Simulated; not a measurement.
# OsO2K2Cl4, BLYP: a self-consistent calculation at fixed positions

Program: an electronic-structure code (development build), plane waves with its own PAW datasets. The cell is a slab in vacuum. It was generated, and needn't be a real material.

## Input

Lengths are in Å, energies in eV and positions fractional. Keys for the starting density, mixing and convergence are left out.

```yaml
crystal:
  lattice:
    - [6.744748, 0.0, 0.0]
    - [0.125361, 10.083353, 0.0]
    - [0.0, 0.0, 18.97530675]
  atoms:
    - { symbol: Os, position: [0.642743, 0.391518, 0.55066064] }
    - { symbol: O, position: [0.811622, 0.393592, 0.46318949] }
    - { symbol: O, position: [0.925352, 0.895582, 0.45556267] }
    - { symbol: K, position: [0.165542, 0.637297, 0.5520494] }
    - { symbol: K, position: [0.165108, 0.144439, 0.54933643] }
    - { symbol: Cl, position: [0.642337, 0.635943, 0.53829395] }
    - { symbol: Cl, position: [0.345472, 0.906119, 0.4479506] }
    - { symbol: Cl, position: [0.657068, 0.149322, 0.53408278] }
    - { symbol: Cl, position: [0.421986, 0.385598, 0.47365039] }
kpoints:
  mp_grid: { grid: [3, 2, 1], shift: [0.0, 0.0, 0.0] }
magnetization:
  spin_polarized: false
scf:
  occupations: { method: fermi_dirac }
  lower_state_search: "off"
hamiltonian:
  pseudopotentials: { kind: paw }
  xc: blyp
efield:
  axis: 3
  dipole_correction: true
  amplitude: 0.039
basis:
  ecutwfc: 420
```

## Result

- Free energy: -19969.4041 eV per cell, -2218.8227 eV per atom (its zero depends on the PAW datasets)
- Energy extrapolated to zero smearing: -19969.1085 eV per cell
- Valence electrons: 74
- k-points at the start of the run: 4
- Spin: not polarised

Electrons near each atom are the smooth valence density's integral over a sphere (radii in Å: Os 1.40, O 0.95, K 1.40, Cl 1.28). The spheres may overlap, only waves up to 11 Å⁻¹ are summed, and the values aren't ionic charges.

| Atom | Electrons |
|---|---|
| Os 1 | 14.82 |
| O 2 | 5.36 |
| O 3 | 5.13 |
| K 4 | 7.76 |
| K 5 | 7.77 |
| Cl 6 | 6.15 |
| Cl 7 | 5.96 |
| Cl 8 | 6.15 |
| Cl 9 | 6.40 |

Long-wave Fourier components of the smooth valence density, as its integral over the cell times exp(-iG·r), in electrons:

| h k l | d, Å | Re | Im |
|---|---|---|---|
| 0 0 1 | 18.975 | -70.0 | 6.75 |
| 0 1 0 | 10.083 | -11.5 | -10.6 |
| 0 0 2 | 9.488 | 58.8 | -12.2 |
| 0 1 1 | 8.904 | 14.5 | 5.06 |
| 0 1 -1 | 8.904 | 7.57 | 15.3 |
| 0 1 2 | 6.910 | -15.8 | 0.08 |
| 0 1 -2 | 6.910 | -3.36 | -18.2 |
| 1 0 0 | 6.744 | -10.0 | 8.00 |
| 1 0 1 | 6.355 | 7.66 | -9.75 |
| 1 0 -1 | 6.355 | 11.3 | -5.75 |
| 0 0 3 | 6.325 | -42.9 | 15.3 |
| 1 1 0 | 5.638 | 19.6 | -3.81 |
| 1 -1 0 | 5.574 | 0.78 | -20.0 |
| 1 0 2 | 5.497 | -4.94 | 10.8 |

This state isn't known to be the ground state.
